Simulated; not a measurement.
# Au4Tm4Sn4, BLYP: a self-consistent calculation at fixed positions

Program: an electronic-structure code (development build), plane waves with its own PAW datasets. The cell is a slab in vacuum. It was generated, and needn't be a real material.

## Input

Lengths are in Å, energies in eV and positions fractional. Keys for the starting density, mixing and convergence are left out.

```yaml
crystal:
  lattice:
    - [4.728292, 0.0, 0.0]
    - [-0.192817, 4.741138, 0.0]
    - [0.0, 0.0, 24.538218]
  atoms:
    - { symbol: Au, position: [0.875413, 0.627718, 0.095108] }
    - { symbol: Au, position: [0.390289, 0.198925, 0.235279] }
    - { symbol: Au, position: [0.837699, 0.655428, 0.374343] }
    - { symbol: Au, position: [0.315419, 0.16209, 0.512348] }
    - { symbol: Tm, position: [0.476993, 0.663584, 0.026701] }
    - { symbol: Tm, position: [0.830831, 0.154998, 0.181985] }
    - { symbol: Tm, position: [0.415191, 0.624666, 0.313566] }
    - { symbol: Tm, position: [0.802072, 0.136182, 0.44339] }
    - { symbol: Sn, position: [0.8448, 0.151595, 0.035066] }
    - { symbol: Sn, position: [0.385635, 0.606146, 0.181671] }
    - { symbol: Sn, position: [0.867713, 0.122621, 0.319877] }
    - { symbol: Sn, position: [0.313779, 0.569326, 0.442201] }
kpoints:
  mp_grid: { grid: [4, 4, 1], shift: [0.0, 0.0, 0.0] }
magnetization:
  spin_polarized: false
scf:
  occupations: { method: fermi_dirac }
  lower_state_search: "off"
hamiltonian:
  pseudopotentials: { kind: paw }
  xc: blyp
basis:
  ecutwfc: 420
```

## Result

- Free energy: -128606.4739 eV per cell, -10717.2062 eV per atom (its zero depends on the PAW datasets)
- Energy extrapolated to zero smearing: -128605.6652 eV per cell
- Valence electrons: 224
- k-points at the start of the run: 10
- Spin: not polarised

Electrons near each atom are the smooth valence density's integral over a sphere (radii in Å: Au 1.40, Tm 1.40, Sn 1.40). The spheres may overlap, only waves up to 11 Å⁻¹ are summed, and the values aren't ionic charges.

| Atom | Electrons |
|---|---|
| Au 1 | 17.99 |
| Au 2 | 18.24 |
| Au 3 | 18.19 |
| Au 4 | 17.83 |
| Tm 5 | 20.99 |
| Tm 6 | 21.03 |
| Tm 7 | 21.08 |
| Tm 8 | 20.97 |
| Sn 9 | 12.35 |
| Sn 10 | 12.52 |
| Sn 11 | 12.42 |
| Sn 12 | 12.38 |

Long-wave Fourier components of the smooth valence density, as its integral over the cell times exp(-iG·r), in electrons:

| h k l | d, Å | Re | Im |
|---|---|---|---|
| 0 0 1 | 24.538 | -12.6 | -128 |
| 0 0 2 | 12.269 | 19.3 | 4.71 |
| 0 0 3 | 8.179 | -1.10 | -36.3 |
| 0 0 4 | 6.135 | 23.3 | -0.85 |
| 0 0 5 | 4.908 | 11.6 | -22.5 |
| 0 1 0 | 4.741 | -10.9 | -9.57 |
| 1 0 0 | 4.724 | -18.0 | 22.5 |
| 0 1 1 | 4.655 | -17.0 | 33.3 |
| 0 1 -1 | 4.655 | -9.90 | 11.9 |
| 1 0 1 | 4.639 | 15.8 | 24.0 |
| 1 0 -1 | 4.639 | -20.3 | 7.54 |
| 0 1 2 | 4.422 | -8.65 | 2.76 |
| 0 1 -2 | 4.422 | 10.4 | 10.4 |
| 1 0 2 | 4.409 | 3.41 | 5.53 |

This state isn't known to be the ground state.
